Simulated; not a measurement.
# S2Si2Os2, PBEsol with spin-orbit coupling: a self-consistent calculation at fixed positions

Program: an electronic-structure code (development build), plane waves with its own PAW datasets. The cell is a known structure type with other elements put in, then strained and with its atoms displaced. It was generated, and needn't be a real material.

## Input

Lengths are in Å, energies in eV and positions fractional. Keys for the starting density, mixing and convergence are left out.

```yaml
crystal:
  lattice:
    - [3.49322, -0.015024, -0.046178]
    - [-0.015024, 3.483547, 0.042375]
    - [-0.104956, 0.096311, 7.771831]
  atoms:
    - { symbol: S, position: [0.01969, 0.465753, 0.619492] }
    - { symbol: S, position: [0.513841, 0.010659, 0.371705] }
    - { symbol: Si, position: [0.011177, 0.006533, 0.003129] }
    - { symbol: Si, position: [0.484043, 0.474145, 0.001751] }
    - { symbol: Os, position: [0.005486, 0.510982, 0.293107] }
    - { symbol: Os, position: [0.497794, 0.021611, 0.72915] }
kpoints:
  mp_grid: { grid: [5, 5, 3], shift: [0.0, 0.5, 0.0] }
magnetization:
  noncollinear: true
  spin_orbit: true
scf:
  occupations: { method: fermi_dirac }
hamiltonian:
  pseudopotentials: { kind: paw_fr }
  xc: pbesol
total_charge: -1
basis:
  ecutwfc: 420
```

## Result

- Free energy: -25555.1680 eV per cell, -4259.1947 eV per atom (its zero depends on the PAW datasets)
- Energy extrapolated to zero smearing: -25555.0792 eV per cell
- Valence electrons: 53
- k-points at the start of the run: 38
- Spin: spinor wavefunctions, with every site's spin moment under 0.01 μB

Electrons near each atom are the smooth valence density's integral over a sphere (radii in Å: S 1.32, Si 1.40, Os 1.40). The spheres may overlap, only waves up to 11 Å⁻¹ are summed, and the values aren't ionic charges.

| Atom | Electrons |
|---|---|
| S 1 | 5.49 |
| S 2 | 5.49 |
| Si 3 | 3.68 |
| Si 4 | 3.68 |
| Os 5 | 14.88 |
| Os 6 | 14.86 |

Long-wave Fourier components of the smooth valence density, as its integral over the cell times exp(-iG·r), in electrons:

| h k l | d, Å | Re | Im |
|---|---|---|---|
| 0 0 1 | 7.768 | -6.71 | 0.10 |
| 0 0 2 | 3.884 | -16.7 | 2.82 |
| 1 0 0 | 3.492 | -0.02 | -0.91 |
| 0 1 0 | 3.483 | 0.03 | -1.94 |
| 1 0 -1 | 3.217 | -1.68 | 15.0 |
| 0 1 1 | 3.207 | 3.68 | 15.2 |
| 1 0 1 | 3.154 | -1.17 | -14.9 |
| 0 1 -1 | 3.149 | -0.84 | -14.4 |
| 1 0 -2 | 2.632 | 1.39 | -1.91 |
| 0 1 2 | 2.625 | -1.82 | -1.72 |
| 0 0 3 | 2.589 | 12.3 | -1.66 |
| 1 0 2 | 2.563 | 0.74 | 2.30 |
| 0 1 -2 | 2.562 | -0.15 | 2.56 |
| 1 -1 0 | 2.476 | -16.7 | -0.83 |

This state isn't known to be the ground state.
